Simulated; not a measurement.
# CuB2Ir3, r2SCAN0: a self-consistent calculation at fixed positions

Program: an electronic-structure code (development build), plane waves with its own PAW datasets. The cell is a known structure type with other elements put in, then strained and with its atoms displaced. It was generated, and needn't be a real material.

## Input

Lengths are in Å, energies in eV and positions fractional. Keys for the starting density, mixing and convergence are left out.

```yaml
crystal:
  lattice:
    - [5.154283, -0.115816, -0.05527]
    - [-2.677441, 4.426585, 0.038438]
    - [-0.030534, 0.006891, 2.848282]
  atoms:
    - { symbol: Cu, position: [0.951824, 0.988149, 0.976612] }
    - { symbol: B, position: [0.336938, 0.697147, 0.011891] }
    - { symbol: B, position: [0.677528, 0.318436, 0.99744] }
    - { symbol: Ir, position: [0.505514, 0.010424, 0.484156] }
    - { symbol: Ir, position: [0.499657, 0.51502, 0.473966] }
    - { symbol: Ir, position: [0.002369, 0.493149, 0.551878] }
kpoints:
  mp_grid: { grid: [3, 3, 4], shift: [0, 0, 0] }
magnetization:
  spin_polarized: false
scf:
  occupations: { method: fermi_dirac, width: 0.0102 }
hamiltonian:
  pseudopotentials: { kind: paw }
  xc: r2scan0
basis:
  ecutwfc: 500
```

## Result

The hybrid ran on the mesh above. Its free energy and density were then corrected to a 4×4×6 mesh, by adding the change that an r2SCAN run showed between the two meshes.

- Free energy: -42774.3063 eV per cell, -7129.0510 eV per atom (its zero depends on the PAW datasets)
- Valence electrons: 76
- k-points at the start of the run: 19
- Spin: not polarised

Electrons near each atom are the smooth valence density's integral over a sphere (radii in Å: Cu 1.40, B 1.15, Ir 1.40). The spheres may overlap, only waves up to 11 Å⁻¹ are summed, and the values aren't ionic charges.

| Atom | Electrons |
|---|---|
| Cu 1 | 18.45 |
| B 2 | 4.13 |
| B 3 | 4.10 |
| Ir 4 | 17.29 |
| Ir 5 | 16.73 |
| Ir 6 | 17.15 |

Long-wave Fourier components of the smooth valence density, as its integral over the cell times exp(-iG·r), in electrons:

| h k l | d, Å | Re | Im |
|---|---|---|---|
| 1 -1 0 | 4.526 | 0.41 | 5.43 |
| 0 1 0 | 4.365 | 2.08 | 1.14 |
| 1 0 0 | 4.350 | 0.92 | 5.27 |
| 0 0 1 | 2.848 | -11.0 | 2.57 |
| 1 -2 0 | 2.584 | 7.03 | -1.11 |
| 2 -1 0 | 2.575 | 5.28 | 6.53 |
| 1 1 0 | 2.486 | 6.11 | 4.59 |
| 1 -1 -1 | 2.433 | 19.3 | 3.10 |
| 1 0 -1 | 2.400 | 20.0 | -2.66 |
| 0 1 1 | 2.390 | 19.4 | 1.02 |
| 1 -1 1 | 2.388 | 18.2 | 0.94 |
| 0 1 -1 | 2.381 | 19.1 | 1.16 |
| 1 0 1 | 2.365 | 18.5 | 10.0 |
| 2 -2 0 | 2.263 | 31.8 | 6.58 |

This state isn't known to be the ground state.
